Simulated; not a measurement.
# S2, a composed functional: a self-consistent calculation at fixed positions

Program: an electronic-structure code (development build), plane waves with its own PAW datasets. The cell is a known structure type with other elements put in, then strained and with its atoms displaced. It was generated, and needn't be a real material.

## Input

Lengths are in Å, energies in eV and positions fractional. Keys for the starting density, mixing and convergence are left out.

```yaml
crystal:
  lattice:
    - [1.975291, 3.417776, -0.001947]
    - [-1.976144, 3.418269, -0.007079]
    - [-1.971383, 1.135038, 3.440672]
  atoms:
    - { symbol: S, position: [0.226663, 0.586084, 0.70097] }
    - { symbol: S, position: [0.812625, 0.415027, 0.376917] }
kpoints:
  mp_grid: { grid: [6, 6, 5], shift: [0.5, 0.5, 0.5] }
magnetization:
  spin_polarized: false
scf:
  occupations: { method: fermi_dirac }
  lower_state_search: "off"
hamiltonian:
  pseudopotentials: { kind: paw }
  xc: { exchange: r2scan, correlation: pbesol }
basis:
  ecutwfc: 500
```

## Result

- Free energy: -1814.8057 eV per cell, -907.4028 eV per atom (its zero depends on the PAW datasets)
- Energy extrapolated to zero smearing: -1814.7765 eV per cell
- Valence electrons: 12
- k-points at the start of the run: 90
- Spin: not polarised

Electrons near each atom are the smooth valence density's integral over a sphere (radii in Å: S 1.32). The spheres may overlap, only waves up to 11 Å⁻¹ are summed, and the values aren't ionic charges.

| Atom | Electrons |
|---|---|
| S 1 | 4.96 |
| S 2 | 4.96 |

Long-wave Fourier components of the smooth valence density, as its integral over the cell times exp(-iG·r), in electrons:

| h k l | d, Å | Re | Im |
|---|---|---|---|
| 0 0 1 | 3.445 | -3.10 | 0.78 |
| 1 0 0 | 3.248 | 1.55 | -0.19 |
| 1 1 0 | 3.248 | 1.53 | -0.20 |
| 0 1 1 | 3.245 | 0.05 | -0.01 |
| 0 1 0 | 2.857 | -4.03 | 0.01 |
| 1 0 -1 | 2.851 | -4.25 | -0.52 |
| 1 1 1 | 2.847 | -3.98 | 1.55 |
| 1 1 -1 | 2.064 | 1.11 | 0.13 |
| 1 0 1 | 2.062 | 1.05 | -0.40 |
| 0 1 2 | 2.058 | 1.20 | -0.65 |
| 1 -1 -1 | 1.976 | 1.56 | 0.20 |
| 1 2 1 | 1.974 | 1.46 | -0.57 |
| 2 1 0 | 1.974 | 1.36 | -0.35 |
| 0 1 -1 | 1.772 | 0.61 | 0.15 |

This state isn't known to be the ground state.
